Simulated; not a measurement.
# AsRbF6, PBE with spin-orbit coupling: a self-consistent calculation at fixed positions

Program: an electronic-structure code (development build), plane waves with its own PAW datasets. The cell is a known structure type with other elements put in, at an estimated volume, with no exact symmetry. It was generated, and needn't be a real material.

## Input

Lengths are in Å, energies in eV and positions fractional. Keys for the starting density, mixing and convergence are left out.

```yaml
crystal:
  lattice:
    - [3.73922648, 2.16503225, 2.57032582]
    - [-3.7015759, 2.12628307, 2.54792172]
    - [-0.01473218, -4.29707206, 2.56398885]
  atoms:
    - { symbol: As, position: [0.987652, 0.993756, 0.016728] }
    - { symbol: Rb, position: [0.496707, 0.503355, 0.466543] }
    - { symbol: F, position: [0.724477, 0.772658, 0.108227] }
    - { symbol: F, position: [0.131472, 0.731517, 0.795233] }
    - { symbol: F, position: [0.823212, 0.116958, 0.72757] }
    - { symbol: F, position: [0.309537, 0.235133, 0.901666] }
    - { symbol: F, position: [0.909459, 0.275647, 0.20324] }
    - { symbol: F, position: [0.214537, 0.900745, 0.297316] }
kpoints:
  mp_grid: { grid: [4, 4, 4], shift: [0.0, 0.5, 0.5] }
magnetization:
  noncollinear: true
  spin_orbit: true
scf:
  occupations: { method: methfessel_paxton, width: 0.1612 }
hamiltonian:
  pseudopotentials: { kind: paw_fr }
  xc: pbe
basis:
  ecutwfc: 420
```

## Result

- Free energy: -12975.8686 eV per cell, -1621.9836 eV per atom (its zero depends on the PAW datasets)
- Energy extrapolated to zero smearing: -12975.8686 eV per cell
- Valence electrons: 66
- k-points at the start of the run: 32
- Spin: spinor wavefunctions, with every site's spin moment under 0.01 μB

Electrons near each atom are the smooth valence density's integral over a sphere (radii in Å: As 1.40, Rb 1.40, F 0.96). The spheres may overlap, only waves up to 11 Å⁻¹ are summed, and the values aren't ionic charges.

| Atom | Electrons |
|---|---|
| As 1 | 16.02 |
| Rb 2 | 7.46 |
| F 3 | 6.73 |
| F 4 | 6.66 |
| F 5 | 6.71 |
| F 6 | 6.63 |
| F 7 | 6.77 |
| F 8 | 6.69 |

Long-wave Fourier components of the smooth valence density, as its integral over the cell times exp(-iG·r), in electrons:

| h k l | d, Å | Re | Im |
|---|---|---|---|
| 1 0 0 | 4.961 | 16.3 | -0.77 |
| 0 0 1 | 4.940 | 17.0 | -2.59 |
| 0 1 0 | 4.909 | 15.4 | -0.02 |
| 1 0 -1 | 3.737 | 11.8 | 1.82 |
| 1 -1 0 | 3.720 | 14.4 | 0.83 |
| 0 1 -1 | 3.703 | 11.2 | -0.26 |
| 1 0 1 | 3.304 | 17.3 | 1.20 |
| 1 1 0 | 3.297 | 19.1 | 0.10 |
| 0 1 1 | 3.297 | 16.4 | -0.76 |
| 1 -1 -1 | 2.978 | 12.5 | 2.98 |
| 1 1 -1 | 2.969 | 11.6 | 1.85 |
| 1 -1 1 | 2.966 | 11.5 | -2.02 |
| 1 1 1 | 2.561 | -16.1 | 3.46 |
| 2 0 0 | 2.480 | -2.16 | 4.55 |

This state isn't known to be the ground state.
